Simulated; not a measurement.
# ReCl2, PBE: a self-consistent calculation at fixed positions

Program: an electronic-structure code (development build), plane waves with its own PAW datasets. The system is an isolated atom, molecule or cluster in a periodic box.

## Input

Lengths are in Å, energies in eV and positions fractional. Keys for the starting density, mixing and convergence are left out.

```yaml
crystal:
  lattice:
    - [14.238701, 0.0, 0.0]
    - [0.0, 14.238701, 0.0]
    - [0.0, 0.0, 14.238701]
  atoms:
    - { symbol: Re, position: [0.5, 0.5, 0.5] }
    - { symbol: Cl, position: [0.5, 0.5, 0.676849912] }
    - { symbol: Cl, position: [0.5, 0.5, 0.323150088] }
  symmetry: { detect: false, time_reversal: true }
kpoints:
  mp_grid: { grid: [1, 1, 1], shift: [0.0, 0.0, 0.0] }
magnetization:
  spin_polarized: false
scf:
  occupations: { method: fermi_dirac }
  lower_state_search: "off"
hamiltonian:
  pseudopotentials: { kind: paw }
  xc: pbe
basis:
  ecutwfc: 420
```

## Result

- Free energy: -13021.6464 eV per cell, -4340.5488 eV per atom (its zero depends on the PAW datasets)
- Energy extrapolated to zero smearing: -13021.3994 eV per cell
- Valence electrons: 29
- k-points at the start of the run: 1
- Spin: not polarised

Electrons near each atom are the smooth valence density's integral over a sphere (radii in Å: Re 1.40, Cl 1.28). The spheres may overlap, only waves up to 11 Å⁻¹ are summed, and the values aren't ionic charges.

| Atom | Electrons |
|---|---|
| Re 1 | 12.88 |
| Cl 2 | 6.06 |
| Cl 3 | 6.06 |

Long-wave Fourier components of the smooth valence density, as its integral over the cell times exp(-iG·r), in electrons:

| h k l | d, Å | Re | Im |
|---|---|---|---|
| 0 0 1 | 14.239 | -20.5 | 0.00 |
| 0 1 0 | 14.239 | -28.1 | 0.00 |
| 1 0 0 | 14.239 | -28.1 | 0.00 |
| 0 1 1 | 10.068 | 19.8 | 0.00 |
| 0 1 -1 | 10.068 | 19.8 | 0.00 |
| 1 0 1 | 10.068 | 19.8 | 0.00 |
| 1 0 -1 | 10.068 | 19.8 | 0.00 |
| 1 1 0 | 10.068 | 27.1 | 0.00 |
| 1 -1 0 | 10.068 | 27.1 | 0.00 |
| 1 1 1 | 8.221 | -19.2 | 0.00 |
| 1 1 -1 | 8.221 | -19.2 | 0.00 |
| 1 -1 1 | 8.221 | -19.2 | 0.00 |
| 1 -1 -1 | 8.221 | -19.2 | 0.00 |
| 0 0 2 | 7.119 | 5.54 | 0.00 |

This state isn't known to be the ground state.
